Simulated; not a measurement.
# Te2As4Zn2, PBE: a self-consistent calculation at fixed positions

Program: an electronic-structure code (development build), plane waves with its own PAW datasets. The cell is a known structure type with other elements put in, at an estimated volume. It was generated, and needn't be a real material.

## Input

Lengths are in Å, energies in eV and positions fractional. Keys for the starting density, mixing and convergence are left out.

```yaml
crystal:
  lattice:
    - [0.0, 6.049691, 0.0]
    - [6.049691, 0.0, 0.0]
    - [3.024846, 3.024846, -6.049691]
  atoms:
    - { symbol: Te, position: [0.5, 0.5, 0.0] }
    - { symbol: Te, position: [0.25, 0.75, 0.5] }
    - { symbol: As, position: [0.375, 0.362, 0.75] }
    - { symbol: As, position: [0.638, 0.125, 0.25] }
    - { symbol: As, position: [0.875, 0.888, 0.75] }
    - { symbol: As, position: [0.112, 0.625, 0.25] }
    - { symbol: Zn, position: [0.0, 0.0, 0.0] }
    - { symbol: Zn, position: [0.75, 0.25, 0.5] }
kpoints:
  mp_grid: { grid: [4, 4, 3], shift: [0.5, 0.5, 0.0] }
magnetization:
  spin_polarized: false
scf:
  occupations: { method: gaussian, width: 0.0567 }
  lower_state_search: "off"
hamiltonian:
  pseudopotentials: { kind: paw }
  xc: pbe
basis:
  ecutwfc: 420
```

## Result

- Free energy: -40020.2581 eV per cell, -5002.5323 eV per atom (its zero depends on the PAW datasets)
- Energy extrapolated to zero smearing: -40020.2551 eV per cell
- Valence electrons: 116
- k-points at the start of the run: 16
- Spin: not polarised

Electrons near each atom are the smooth valence density's integral over a sphere (radii in Å: Te 1.40, As 1.40, Zn 1.40). The spheres may overlap, only waves up to 11 Å⁻¹ are summed, and the values aren't ionic charges.

| Atom | Electrons |
|---|---|
| Te 1 | 14.10 |
| Te 2 | 14.10 |
| As 3 | 14.04 |
| As 4 | 14.04 |
| As 5 | 14.04 |
| As 6 | 14.04 |
| Zn 7 | 11.18 |
| Zn 8 | 11.18 |

Long-wave Fourier components of the smooth valence density, as its integral over the cell times exp(-iG·r), in electrons:

| h k l | d, Å | Re | Im |
|---|---|---|---|
| 0 1 0 | 5.411 | -1.08 | 1.08 |
| 0 1 1 | 5.411 | -1.08 | -1.08 |
| 1 0 0 | 5.411 | -1.08 | -1.08 |
| 1 0 1 | 5.411 | -1.08 | 1.08 |
| 1 1 2 | 3.493 | 39.1 | -43.9 |
| 1 -1 1 | 3.493 | 39.1 | 43.9 |
| 1 -1 -1 | 3.493 | 39.1 | -43.9 |
| 1 1 0 | 3.493 | 39.1 | 43.9 |
| 0 1 2 | 3.356 | -2.48 | 2.48 |
| 0 1 -1 | 3.356 | -2.48 | -2.48 |
| 1 0 2 | 3.356 | -2.48 | -2.48 |
| 1 0 -1 | 3.356 | -2.48 | 2.48 |
| 0 0 2 | 3.025 | -4.59 | 0.00 |
| 0 2 1 | 3.025 | -4.40 | 0.00 |

This state isn't known to be the ground state.
